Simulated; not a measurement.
# Sc2, PBE: a self-consistent calculation at fixed positions

Program: an electronic-structure code (development build), plane waves with its own PAW datasets. The cell is a known structure type with other elements put in, at an estimated volume. It was generated, and needn't be a real material.

## Input

Lengths are in Å, energies in eV and positions fractional. Keys for the starting density, mixing and convergence are left out.

```yaml
crystal:
  lattice:
    - [1.650601, 2.858919, 0.0]
    - [-1.650601, 2.858919, 0.0]
    - [0.0, 0.0, 5.243876]
  atoms:
    - { symbol: Sc, position: [0.33333, 0.33334, 0.25] }
    - { symbol: Sc, position: [0.66666, 0.66667, 0.75] }
kpoints:
  mp_grid: { grid: [6, 6, 4], shift: [0.0, 0.0, 0.5] }
magnetization:
  spin_polarized: false
scf:
  occupations: { method: fermi_dirac }
  lower_state_search: "off"
hamiltonian:
  pseudopotentials: { kind: paw }
  xc: pbe
basis:
  ecutwfc: 420
```

## Result

- Free energy: -4271.6803 eV per cell, -2135.8401 eV per atom (its zero depends on the PAW datasets)
- Energy extrapolated to zero smearing: -4271.6164 eV per cell
- Valence electrons: 22
- k-points at the start of the run: 14
- Spin: not polarised

Electrons near each atom are the smooth valence density's integral over a sphere (radii in Å: Sc 1.40). The spheres may overlap, only waves up to 11 Å⁻¹ are summed, and the values aren't ionic charges.

| Atom | Electrons |
|---|---|
| Sc 1 | 9.48 |
| Sc 2 | 9.48 |

Long-wave Fourier components of the smooth valence density, as its integral over the cell times exp(-iG·r), in electrons:

| h k l | d, Å | Re | Im |
|---|---|---|---|
| 0 1 0 | 2.859 | -6.00 | 0.00 |
| 1 0 0 | 2.859 | -6.00 | 0.00 |
| 1 1 0 | 2.859 | -6.00 | 0.00 |
| 0 0 2 | 2.622 | -11.1 | 0.00 |
| 0 1 1 | 2.510 | -9.20 | 0.00 |
| 0 1 -1 | 2.510 | 9.20 | 0.00 |
| 1 0 1 | 2.510 | -9.20 | 0.00 |
| 1 0 -1 | 2.510 | 9.20 | 0.00 |
| 1 1 1 | 2.510 | 9.20 | 0.00 |
| 1 1 -1 | 2.510 | -9.20 | 0.00 |
| 0 1 2 | 1.932 | 3.99 | 0.00 |
| 0 1 -2 | 1.932 | 3.99 | 0.00 |
| 1 0 2 | 1.932 | 3.99 | 0.00 |
| 1 0 -2 | 1.932 | 3.99 | 0.00 |

This state isn't known to be the ground state.
